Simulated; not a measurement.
# FeMnF6, PBEsol: a self-consistent calculation at fixed positions

Program: an electronic-structure code (development build), plane waves with its own PAW datasets. The cell is a known structure type with other elements put in, at an estimated volume. It was generated, and needn't be a real material.

## Input

Lengths are in Å, energies in eV and positions fractional. Keys for the starting density, mixing and convergence are left out.

```yaml
crystal:
  lattice:
    - [0.0, 5.413215, 0.0]
    - [5.413215, 0.0, 0.0]
    - [2.706608, 2.706608, -4.129626]
  atoms:
    - { symbol: Fe, position: [0.0, 0.0, 0.0], spin: 4, spin_axis: [1.0, 0.0, 0.0] }
    - { symbol: Mn, position: [0.5, 0.5, 0.0], spin: 4.5, spin_axis: [-0.5, 0.86602, 0.0] }
    - { symbol: F, position: [0.244, 0.244, 0.0] }
    - { symbol: F, position: [0.244, 0.756, 0.0] }
    - { symbol: F, position: [0.756, 0.756, 0.0] }
    - { symbol: F, position: [0.756, 0.244, 0.0] }
    - { symbol: F, position: [0.216, 0.216, 0.568] }
    - { symbol: F, position: [0.784, 0.784, 0.432] }
kpoints:
  mp_grid: { grid: [4, 4, 4], shift: [0.0, 0.0, 0.0] }
magnetization:
  noncollinear: true
  spin_orbit: false
scf:
  occupations: { method: fermi_dirac }
hamiltonian:
  pseudopotentials: { kind: paw }
  xc: pbesol
basis:
  ecutwfc: 420
```

## Result

- Free energy: -13120.6466 eV per cell, -1640.0808 eV per atom (its zero depends on the PAW datasets)
- Energy extrapolated to zero smearing: -13120.6185 eV per cell
- Valence electrons: 73
- k-points at the start of the run: 64 (the crystal's symmetry wasn't imposed)
- Spin: spinor wavefunctions
- Total spin moment of the cell: about (4.1, 7.8, 0.0) μB

Electrons near each atom are the smooth valence density's integral over a sphere (radii in Å: Fe 1.40, Mn 1.40, F 0.96). The spheres may overlap, only waves up to 11 Å⁻¹ are summed, and the values aren't ionic charges. The spin moments are the program's own, under a smooth weight round each atom that overlaps its neighbours', so an atom can show some of a neighbour's spin and they needn't add up to the total.

| Atom | Electrons | Spin moment (x, y, z), μB |
|---|---|---|
| Fe 1 | 17.12 | 1.69, 3.17, 0.00 |
| Mn 2 | 14.33 | 1.81, 3.44, 0.00 |
| F 3 | 6.72 | 0.24, 0.45, 0.00 |
| F 4 | 6.72 | 0.24, 0.45, 0.00 |
| F 5 | 6.72 | 0.24, 0.45, 0.00 |
| F 6 | 6.72 | 0.24, 0.45, 0.00 |
| F 7 | 6.70 | 0.23, 0.43, 0.00 |
| F 8 | 6.70 | 0.23, 0.43, 0.00 |

Long-wave Fourier components of the smooth valence density, as its integral over the cell times exp(-iG·r), in electrons:

| h k l | d, Å | Re | Im |
|---|---|---|---|
| 0 1 1 | 4.527 | 4.64 | 0.00 |
| 1 0 1 | 4.527 | 4.64 | 0.00 |
| 0 1 0 | 4.527 | 4.64 | 0.00 |
| 1 0 0 | 4.527 | 4.64 | 0.00 |
| 0 0 1 | 4.130 | 37.9 | 0.00 |
| 1 -1 0 | 3.828 | 35.8 | 0.00 |
| 1 1 1 | 3.828 | 35.8 | 0.00 |
| 1 1 2 | 2.807 | 10.9 | 0.00 |
| 1 -1 1 | 2.807 | 10.9 | 0.00 |
| 1 -1 -1 | 2.807 | 10.9 | 0.00 |
| 1 1 0 | 2.807 | 10.9 | 0.00 |
| 0 2 1 | 2.707 | 9.78 | 0.00 |
| 2 0 1 | 2.707 | 9.78 | 0.00 |
| 0 1 2 | 2.454 | -4.23 | 0.00 |

This state isn't known to be the ground state.
